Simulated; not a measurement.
# Si6Zr10, a composed functional: a self-consistent calculation at fixed positions

Program: an electronic-structure code (development build), plane waves with its own PAW datasets. The cell is a known structure type with other elements put in, at an estimated volume. It was generated, and needn't be a real material.

## Input

Lengths are in Å, energies in eV and positions fractional. Keys for the starting density, mixing and convergence are left out.

```yaml
crystal:
  lattice:
    - [0.0, 6.791265, 0.0]
    - [6.791265, 0.0, 0.0]
    - [3.395632, 3.395632, -6.005791]
  atoms:
    - { symbol: Si, position: [0.25, 0.25, 0.5] }
    - { symbol: Si, position: [0.75, 0.75, 0.5] }
    - { symbol: Si, position: [0.8865, 0.3865, 0.0] }
    - { symbol: Si, position: [0.3865, 0.1135, 0.0] }
    - { symbol: Si, position: [0.1135, 0.6135, 0.0] }
    - { symbol: Si, position: [0.6135, 0.8865, 0.0] }
    - { symbol: Zr, position: [0.0, 0.0, 0.0] }
    - { symbol: Zr, position: [0.5, 0.5, 0.0] }
    - { symbol: Zr, position: [0.8235, 0.3235, 0.7068] }
    - { symbol: Zr, position: [0.3235, 0.4697, 0.7068] }
    - { symbol: Zr, position: [0.4697, 0.9697, 0.7068] }
    - { symbol: Zr, position: [0.9697, 0.8235, 0.7068] }
    - { symbol: Zr, position: [0.6765, 0.5303, 0.2932] }
    - { symbol: Zr, position: [0.1765, 0.6765, 0.2932] }
    - { symbol: Zr, position: [0.0303, 0.1765, 0.2932] }
    - { symbol: Zr, position: [0.5303, 0.0303, 0.2932] }
kpoints:
  mp_grid: { grid: [3, 3, 3], shift: [0.0, 0.0, 0.0] }
magnetization:
  spin_polarized: false
scf:
  occupations: { method: fermi_dirac, width: 0.0738 }
  lower_state_search: "off"
hamiltonian:
  pseudopotentials: { kind: paw }
  xc: { exchange: r2scan, correlation: pbe }
basis:
  ecutwfc: 500
```

## Result

- Free energy: -45791.6241 eV per cell, -2861.9765 eV per atom (its zero depends on the PAW datasets)
- Energy extrapolated to zero smearing: -45791.5304 eV per cell
- Valence electrons: 144
- k-points at the start of the run: 6
- Spin: not polarised

Electrons near each atom are the smooth valence density's integral over a sphere (radii in Å: Si 1.40, Zr 1.40). The spheres may overlap, only waves up to 11 Å⁻¹ are summed, and the values aren't ionic charges.

| Atom | Electrons |
|---|---|
| Si 1 | 3.69 |
| Si 2 | 3.69 |
| Si 3 | 4.12 |
| Si 4 | 4.12 |
| Si 5 | 4.12 |
| Si 6 | 4.12 |
| Zr 7 | 10.36 |
| Zr 8 | 10.36 |
| Zr 9 | 10.22 |
| Zr 10 | 10.22 |
| Zr 11 | 10.22 |
| Zr 12 | 10.22 |
| Zr 13 | 10.22 |
| Zr 14 | 10.22 |
| Zr 15 | 10.22 |
| Zr 16 | 10.22 |

Long-wave Fourier components of the smooth valence density, as its integral over the cell times exp(-iG·r), in electrons:

| h k l | d, Å | Re | Im |
|---|---|---|---|
| 0 0 1 | 6.006 | 4.67 | 0.00 |
| 1 1 1 | 4.802 | 3.08 | 0.00 |
| 1 -1 0 | 4.802 | 3.08 | 0.00 |
| 1 1 0 | 3.751 | 10.2 | 0.00 |
| 1 1 2 | 3.751 | 10.2 | 0.00 |
| 1 -1 1 | 3.751 | 10.2 | 0.00 |
| 1 -1 -1 | 3.751 | 10.2 | 0.00 |
| 0 2 1 | 3.396 | -15.4 | 0.00 |
| 2 0 1 | 3.396 | -15.4 | 0.00 |
| 0 0 2 | 3.003 | -22.0 | 0.00 |
| 0 2 2 | 2.956 | 17.6 | 0.00 |
| 2 0 2 | 2.956 | 17.6 | 0.00 |
| 0 2 0 | 2.956 | 17.6 | 0.00 |
| 2 0 0 | 2.956 | 17.6 | 0.00 |

This state isn't known to be the ground state.
